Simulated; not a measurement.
# Te4In4Br4, a composed functional: a self-consistent calculation at fixed positions

Program: an electronic-structure code (development build), plane waves with its own PAW datasets. The cell is a slab in vacuum. It was generated, and needn't be a real material.

## Input

Lengths are in Å, energies in eV and positions fractional. Keys for the starting density, mixing and convergence are left out.

```yaml
crystal:
  lattice:
    - [7.379007, 0.0, 0.0]
    - [-0.000146, 7.606892, 0.0]
    - [0.0, 0.0, 22.45483813]
  atoms:
    - { symbol: Te, position: [0.860956, 0.126867, 0.40230721] }
    - { symbol: Te, position: [0.114053, 0.634824, 0.60296365] }
    - { symbol: Te, position: [0.372195, 0.864232, 0.43725282] }
    - { symbol: Te, position: [0.610137, 0.367405, 0.56316135] }
    - { symbol: In, position: [0.266777, 0.302463, 0.62146242] }
    - { symbol: In, position: [0.708852, 0.795609, 0.37853758] }
    - { symbol: In, position: [0.445486, 0.69652, 0.54289324] }
    - { symbol: In, position: [0.529522, 0.19119, 0.45497081] }
    - { symbol: Br, position: [0.084007, 0.101749, 0.55188443] }
    - { symbol: Br, position: [0.893853, 0.597127, 0.44688219] }
    - { symbol: Br, position: [0.622643, 0.903745, 0.61162728] }
    - { symbol: Br, position: [0.337056, 0.394454, 0.39217511] }
kpoints:
  mp_grid: { grid: [3, 3, 1], shift: [0.5, 0.5, 0.0] }
magnetization:
  spin_polarized: false
scf:
  occupations: { method: fermi_dirac }
  lower_state_search: "off"
hamiltonian:
  pseudopotentials: { kind: paw }
  xc: { exchange: { slater: 0.5, rpw86: 0.5 }, correlation: pbesol }
efield:
  axis: 3
  dipole_correction: true
basis:
  ecutwfc: 420
```

## Result

- Free energy: -60743.4616 eV per cell, -5061.9551 eV per atom (its zero depends on the PAW datasets)
- Energy extrapolated to zero smearing: -60743.4141 eV per cell
- Valence electrons: 144
- k-points at the start of the run: 5
- Spin: not polarised

Electrons near each atom are the smooth valence density's integral over a sphere (radii in Å: Te 1.40, In 1.40, Br 1.40). The spheres may overlap, only waves up to 11 Å⁻¹ are summed, and the values aren't ionic charges.

| Atom | Electrons |
|---|---|
| Te 1 | 14.03 |
| Te 2 | 14.01 |
| Te 3 | 14.10 |
| Te 4 | 14.05 |
| In 5 | 11.37 |
| In 6 | 11.38 |
| In 7 | 11.47 |
| In 8 | 11.49 |
| Br 9 | 5.98 |
| Br 10 | 5.99 |
| Br 11 | 6.02 |
| Br 12 | 6.03 |

Long-wave Fourier components of the smooth valence density, as the integral over the cell of the density times exp(-iG·r), in electrons:

| h k l | d, Å | Re | Im |
|---|---|---|---|
| 0 0 1 | 22.455 | -122 | 0.38 |
| 0 0 2 | 11.227 | 65.9 | -0.07 |
| 0 1 0 | 7.607 | 0.32 | 0.55 |
| 0 0 3 | 7.485 | -3.04 | -1.01 |
| 1 0 0 | 7.379 | -24.8 | -1.90 |
| 0 1 1 | 7.205 | 2.07 | -16.7 |
| 0 1 -1 | 7.205 | -2.92 | 16.2 |
| 1 0 1 | 7.010 | 41.4 | 3.16 |
| 1 0 -1 | 7.010 | 5.89 | 0.17 |
| 0 1 2 | 6.298 | -2.08 | 26.6 |
| 0 1 -2 | 6.298 | 3.38 | -27.4 |
| 1 0 2 | 6.166 | -45.7 | -3.20 |
| 1 0 -2 | 6.166 | 4.70 | 0.98 |
| 0 0 4 | 5.614 | -41.4 | 2.23 |

This state isn't known to be the ground state.
